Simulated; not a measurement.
# Pb2Ti2O6, r2SCAN: a self-consistent calculation at fixed positions

Program: an electronic-structure code (development build), plane waves with its own PAW datasets. The cell matches entry 2107530 of the Crystallography Open Database, at 0.986 times its volume per atom.

## Input

Lengths are in Å, energies in eV and positions fractional. Keys for the starting density, mixing and convergence are left out.

```yaml
crystal:
  lattice:
    - [3.94471699, 3.94471699, 0.0]
    - [3.94471699, -3.94471699, 0.0]
    - [0.0, 0.0, 3.94471699]
  atoms:
    - { symbol: Pb, position: [0.0, 0.0, 0.0] }
    - { symbol: Pb, position: [0.5, 0.5, 0.0] }
    - { symbol: Ti, position: [0.0, 0.5, 0.5] }
    - { symbol: Ti, position: [0.5, 0.0, 0.5] }
    - { symbol: O, position: [0.25, 0.75, 0.5] }
    - { symbol: O, position: [0.75, 0.25, 0.5] }
    - { symbol: O, position: [0.25, 0.25, 0.5] }
    - { symbol: O, position: [0.75, 0.75, 0.5] }
    - { symbol: O, position: [0.0, 0.5, 0.0] }
    - { symbol: O, position: [0.5, 0.0, 0.0] }
kpoints:
  mp_grid: { grid: [3, 3, 5], shift: [0.5, 0.5, 0.5] }
magnetization:
  spin_polarized: true
scf:
  occupations: { method: fermi_dirac }
hamiltonian:
  pseudopotentials: { kind: paw }
  xc: r2scan
basis:
  ecutwfc: 500
```

## Result

- Free energy: -32271.5212 eV per cell, -3227.1521 eV per atom (its zero depends on the PAW datasets)
- Energy extrapolated to zero smearing: -32271.5212 eV per cell
- Valence electrons: 88
- k-points at the start of the run: 9
- Spin: collinear, with every site's spin moment under 0.01 μB

Electrons near each atom are the smooth valence density's integral over a sphere (radii in Å: Pb 1.40, Ti 1.40, O 0.95). The spheres may overlap, only waves up to 11 Å⁻¹ are summed, and the values aren't ionic charges.

| Atom | Electrons |
|---|---|
| Pb 1 | 11.77 |
| Pb 2 | 11.77 |
| Ti 3 | 11.82 |
| Ti 4 | 11.82 |
| O 5 | 5.73 |
| O 6 | 5.73 |
| O 7 | 5.73 |
| O 8 | 5.73 |
| O 9 | 5.73 |
| O 10 | 5.73 |

Long-wave Fourier components of the smooth valence density, as its integral over the cell times exp(-iG·r), in electrons:

| h k l | d, Å | Re | Im |
|---|---|---|---|
| 1 1 0 | 3.945 | -8.70 | 0.00 |
| 0 0 1 | 3.945 | -8.70 | 0.00 |
| 1 -1 0 | 3.945 | -8.70 | 0.00 |
| 2 0 0 | 2.789 | 18.6 | 0.00 |
| 0 2 0 | 2.789 | 18.6 | 0.00 |
| 1 1 1 | 2.789 | 18.6 | 0.00 |
| 1 1 -1 | 2.789 | 18.6 | 0.00 |
| 1 -1 1 | 2.789 | 18.6 | 0.00 |
| 1 -1 -1 | 2.789 | 18.6 | 0.00 |
| 2 0 1 | 2.277 | 21.1 | 0.00 |
| 2 0 -1 | 2.277 | 21.1 | 0.00 |
| 0 2 1 | 2.277 | 21.1 | 0.00 |
| 0 2 -1 | 2.277 | 21.1 | 0.00 |
| 2 2 0 | 1.972 | 35.7 | 0.00 |

This state isn't known to be the ground state.
